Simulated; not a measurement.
# IrMn3N, a composed functional +U: a self-consistent calculation at fixed positions

Program: an electronic-structure code (development build), plane waves with its own PAW datasets. The cell matches entry 1009040 of the Crystallography Open Database, at 1.017 times its volume per atom.

## Input

Lengths are in Å, energies in eV and positions fractional. Keys for the starting density, mixing and convergence are left out.

```yaml
crystal:
  lattice:
    - [3.934635, 0.0, 0.0]
    - [0.0, 3.934635, 0.0]
    - [0.0, 0.0, 3.934635]
  atoms:
    - { symbol: Ir, position: [0.0, 0.0, 0.0] }
    - { symbol: Mn, position: [0.0, 0.5, 0.5] }
    - { symbol: Mn, position: [0.5, 0.0, 0.5] }
    - { symbol: Mn, position: [0.5, 0.5, 0.0] }
    - { symbol: "N", position: [0.5, 0.5, 0.5] }
kpoints:
  mp_grid: { grid: [5, 5, 5], shift: [0.5, 0.5, 0.5] }
magnetization:
  spin_polarized: false
scf:
  occupations: { method: fermi_dirac }
  lower_state_search: "off"
hamiltonian:
  pseudopotentials: { kind: paw }
  xc: { exchange: { b88: 0.78, pbe: 0.22 }, correlation: lyp }
  hubbard:
    projectors: all-electron-ortho-atomic
    sites:
      - { species: Ir, l: d, u_eff: 1.82 }
      - { species: Mn, l: d, u_eff: 3.12 }
basis:
  ecutwfc: 420
```

## Result

- Free energy: -24038.9140 eV per cell, -4807.7828 eV per atom (its zero depends on the PAW datasets)
- Energy extrapolated to zero smearing: -24038.7994 eV per cell
- Valence electrons: 67
- k-points at the start of the run: 10
- Spin: not polarised

Electrons near each atom are the smooth valence density's integral over a sphere (radii in Å: Ir 1.40, Mn 1.40, N 1.02). The spheres may overlap, only waves up to 11 Å⁻¹ are summed, and the values aren't ionic charges.

| Atom | Electrons |
|---|---|
| Ir 1 | 15.95 |
| Mn 2 | 14.91 |
| Mn 3 | 14.91 |
| Mn 4 | 14.91 |
| N 5 | 5.13 |

Eigenvalues of the Hubbard occupation matrices (for one spin):

- Ir 1 5d: 0.79 0.79 0.79 0.86 0.86
- Mn 2 3d: 0.44 0.52 0.52 0.54 0.90
- Mn 3 3d: 0.44 0.52 0.52 0.54 0.90
- Mn 4 3d: 0.44 0.52 0.52 0.54 0.90

Long-wave Fourier components of the smooth valence density, as its integral over the cell times exp(-iG·r), in electrons:

| h k l | d, Å | Re | Im |
|---|---|---|---|
| 0 0 1 | 3.935 | -3.44 | 0.00 |
| 0 1 0 | 3.935 | -3.44 | 0.00 |
| 1 0 0 | 3.935 | -3.44 | 0.00 |
| 0 1 1 | 2.782 | 2.37 | 0.00 |
| 0 1 -1 | 2.782 | 2.37 | 0.00 |
| 1 0 1 | 2.782 | 2.37 | 0.00 |
| 1 0 -1 | 2.782 | 2.37 | 0.00 |
| 1 1 0 | 2.782 | 2.37 | 0.00 |
| 1 -1 0 | 2.782 | 2.37 | 0.00 |
| 1 1 1 | 2.272 | 29.8 | 0.00 |
| 1 1 -1 | 2.272 | 29.8 | 0.00 |
| 1 -1 1 | 2.272 | 29.8 | 0.00 |
| 1 -1 -1 | 2.272 | 29.8 | 0.00 |
| 0 0 2 | 1.967 | 29.7 | 0.00 |

This state isn't known to be the ground state.
